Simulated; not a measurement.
# Si2P2Se2, B3LYP: a self-consistent calculation at fixed positions

Program: an electronic-structure code (development build), plane waves with its own PAW datasets. The cell is a known structure type with other elements put in, at an estimated volume. It was generated, and needn't be a real material.

## Input

Lengths are in Å, energies in eV and positions fractional. Keys for the starting density, mixing and convergence are left out.

```yaml
crystal:
  lattice:
    - [0.0, 0.0, 4.784588]
    - [3.435852, 0.0, 0.0]
    - [1.717926, 6.118437, -2.392294]
  atoms:
    - { symbol: Si, position: [0.6188, 0.8812, 0.2376] }
    - { symbol: Si, position: [0.3812, 0.1188, 0.7624] }
    - { symbol: P, position: [0.221, 0.5, 0.0] }
    - { symbol: P, position: [0.779, 0.5, 0.0] }
    - { symbol: Se, position: [0.211, 0.789, 0.422] }
    - { symbol: Se, position: [0.789, 0.211, 0.578] }
kpoints:
  mp_grid: { grid: [3, 3, 2], shift: [0, 0, 0] }
magnetization:
  spin_polarized: false
scf:
  occupations: { method: fermi_dirac }
hamiltonian:
  pseudopotentials: { kind: paw }
  xc: b3lyp
basis:
  ecutwfc: 420
```

## Result

The hybrid ran on the mesh above. Its free energy and density were then corrected to a 4×5×3 mesh, by adding the change that a BLYP run showed between the two meshes.

- Free energy: -13753.9106 eV per cell, -2292.3184 eV per atom (its zero depends on the PAW datasets)
- Valence electrons: 50
- k-points at the start of the run: 10
- Spin: not polarised

Electrons near each atom are the smooth valence density's integral over a sphere (radii in Å: Si 1.40, P 1.39, Se 1.40). The spheres may overlap, only waves up to 11 Å⁻¹ are summed, and the values aren't ionic charges.

| Atom | Electrons |
|---|---|
| Si 1 | 3.23 |
| Si 2 | 3.23 |
| P 3 | 4.75 |
| P 4 | 4.75 |
| Se 5 | 15.04 |
| Se 6 | 15.04 |

Long-wave Fourier components of the smooth valence density, as its integral over the cell times exp(-iG·r), in electrons:

| h k l | d, Å | Re | Im |
|---|---|---|---|
| 0 0 1 | 6.118 | -17.1 | 0.00 |
| 1 0 0 | 4.456 | 4.35 | 0.00 |
| 1 0 -1 | 4.456 | 4.35 | 0.00 |
| 0 1 0 | 3.308 | 3.22 | 0.00 |
| 0 1 1 | 3.308 | 3.23 | 0.00 |
| 1 0 1 | 3.104 | -12.9 | 0.00 |
| 1 0 -2 | 3.104 | -12.9 | 0.00 |
| 0 0 2 | 3.059 | 13.8 | 0.00 |
| 1 1 0 | 2.791 | 18.6 | 0.00 |
| 1 -1 -1 | 2.791 | 18.6 | 0.00 |
| 0 1 2 | 2.628 | -16.5 | 0.00 |
| 0 1 -1 | 2.628 | -16.6 | 0.00 |
| 1 1 1 | 2.539 | -17.5 | 0.00 |
| 1 1 -1 | 2.539 | -17.5 | 0.00 |

This state isn't known to be the ground state.
